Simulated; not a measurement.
# Hg2I4Sn, HSE06: a self-consistent calculation at fixed positions

Program: an electronic-structure code (development build), plane waves with its own PAW datasets. The cell is a known structure type with other elements put in, at an estimated volume. It was generated, and needn't be a real material.

## Input

Lengths are in Å, energies in eV and positions fractional. Keys for the starting density, mixing and convergence are left out.

```yaml
crystal:
  lattice:
    - [0.0, 6.524202, 0.0]
    - [6.524202, 0.0, 0.0]
    - [3.262101, 3.262101, -6.525896]
  atoms:
    - { symbol: Hg, position: [0.5, 0.5, 0.0] }
    - { symbol: Hg, position: [0.25, 0.75, 0.5] }
    - { symbol: I, position: [0.876, 0.3123, 0.7792] }
    - { symbol: I, position: [0.6877, 0.6552, 0.2208] }
    - { symbol: I, position: [0.3448, 0.9085, 0.7792] }
    - { symbol: I, position: [0.0915, 0.124, 0.2208] }
    - { symbol: Sn, position: [0.75, 0.25, 0.5] }
kpoints:
  mp_grid: { grid: [2, 2, 2], shift: [0, 0, 0] }
magnetization:
  spin_polarized: false
scf:
  occupations: { method: gaussian, width: 0.2077 }
hamiltonian:
  pseudopotentials: { kind: paw }
  xc: hse06
basis:
  ecutwfc: 420
```

## Result

The hybrid ran on the mesh above. Its free energy and density were then corrected to a 3×3×3 mesh, by adding the change that a PBE run showed between the two meshes.

- Free energy: -63731.6109 eV per cell, -9104.5158 eV per atom (its zero depends on the PAW datasets)
- Valence electrons: 122
- k-points at the start of the run: 4
- Spin: not polarised

Electrons near each atom are the smooth valence density's integral over a sphere (radii in Å: Hg 1.40, I 1.40, Sn 1.40). The spheres may overlap, only waves up to 11 Å⁻¹ are summed, and the values aren't ionic charges.

| Atom | Electrons |
|---|---|
| Hg 1 | 18.50 |
| Hg 2 | 18.53 |
| I 3 | 15.11 |
| I 4 | 15.11 |
| I 5 | 15.11 |
| I 6 | 15.11 |
| Sn 7 | 12.19 |

Long-wave Fourier components of the smooth valence density, as its integral over the cell times exp(-iG·r), in electrons:

| h k l | d, Å | Re | Im |
|---|---|---|---|
| 0 0 1 | 6.526 | -1.12 | 0.00 |
| 0 1 0 | 5.836 | -8.52 | 2.07 |
| 0 1 1 | 5.836 | -8.52 | -2.07 |
| 1 0 0 | 5.836 | -8.52 | -2.07 |
| 1 0 1 | 5.836 | -8.52 | 2.07 |
| 1 1 1 | 4.613 | -9.17 | 0.00 |
| 1 -1 0 | 4.613 | -9.17 | 0.00 |
| 1 1 0 | 3.767 | 39.1 | -44.8 |
| 1 1 2 | 3.767 | 39.1 | 44.8 |
| 1 -1 1 | 3.767 | 39.1 | -44.8 |
| 1 -1 -1 | 3.767 | 39.1 | 44.8 |
| 0 1 2 | 3.620 | -18.7 | 9.12 |
| 0 1 -1 | 3.620 | -18.7 | -9.12 |
| 1 0 2 | 3.620 | -18.7 | -9.12 |

This state isn't known to be the ground state.
